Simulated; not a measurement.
# ThCl6Cs2, a composed functional: a self-consistent calculation at fixed positions

Program: an electronic-structure code (development build), plane waves with its own PAW datasets. The cell matches entry 2310668 of the Crystallography Open Database, at 1.001 times its volume per atom.

## Input

Lengths are in Å, energies in eV and positions fractional. Keys for the starting density, mixing and convergence are left out.

```yaml
crystal:
  lattice:
    - [7.616816, 0.0, 0.0]
    - [-3.808408, 6.596359, 0.0]
    - [0.0, 0.0, 6.040233]
  atoms:
    - { symbol: Th, position: [0.0, 0.0, 0.0] }
    - { symbol: Cl, position: [0.178, 0.822, 0.256] }
    - { symbol: Cl, position: [0.178, 0.356, 0.256] }
    - { symbol: Cl, position: [0.644, 0.822, 0.256] }
    - { symbol: Cl, position: [0.822, 0.178, 0.744] }
    - { symbol: Cl, position: [0.356, 0.178, 0.744] }
    - { symbol: Cl, position: [0.822, 0.644, 0.744] }
    - { symbol: Cs, position: [0.3333, 0.6667, 0.75] }
    - { symbol: Cs, position: [0.6667, 0.3333, 0.25] }
kpoints:
  mp_grid: { grid: [2, 2, 2], shift: [0, 0, 0] }
magnetization:
  spin_polarized: false
scf:
  occupations: { method: cold, width: 0.1307 }
hamiltonian:
  pseudopotentials: { kind: paw }
  xc:
    exchange: pbe
    correlation: pbe
    exx: { coeff: 0.462, omega: 0.257 }
basis:
  ecutwfc: 420
```

## Result

The hybrid ran on the mesh above. Its free energy and density were then corrected to a 3×3×3 mesh, by adding the change that a PBE run showed between the two meshes.

- Free energy: -31102.3612 eV per cell, -3455.8179 eV per atom (its zero depends on the PAW datasets)
- Valence electrons: 72
- k-points at the start of the run: 6
- Spin: not polarised

Electrons near each atom are the smooth valence density's integral over a sphere (radii in Å: Th 1.40, Cl 1.28, Cs 1.40). The spheres may overlap, only waves up to 11 Å⁻¹ are summed, and the values aren't ionic charges.

| Atom | Electrons |
|---|---|
| Th 1 | 8.23 |
| Cl 2 | 6.24 |
| Cl 3 | 6.24 |
| Cl 4 | 6.24 |
| Cl 5 | 6.24 |
| Cl 6 | 6.24 |
| Cl 7 | 6.24 |
| Cs 8 | 6.68 |
| Cs 9 | 6.68 |

Long-wave Fourier components of the smooth valence density, as its integral over the cell times exp(-iG·r), in electrons:

| h k l | d, Å | Re | Im |
|---|---|---|---|
| 0 1 0 | 6.596 | 5.16 | 0.00 |
| 1 0 0 | 6.596 | 5.16 | 0.00 |
| 1 -1 0 | 6.596 | 5.15 | 0.00 |
| 0 0 1 | 6.040 | 7.06 | 0.00 |
| 0 1 1 | 4.455 | 7.90 | 0.00 |
| 0 1 -1 | 4.455 | 4.86 | 0.00 |
| 1 0 1 | 4.455 | 4.86 | 0.00 |
| 1 0 -1 | 4.455 | 7.90 | 0.00 |
| 1 -1 1 | 4.455 | 7.90 | 0.00 |
| 1 -1 -1 | 4.455 | 4.85 | 0.00 |
| 1 1 0 | 3.808 | 5.26 | 0.00 |
| 1 -2 0 | 3.808 | 5.26 | 0.00 |
| 2 -1 0 | 3.808 | 5.26 | 0.00 |
| 0 2 0 | 3.298 | -11.0 | 0.00 |

This state isn't known to be the ground state.
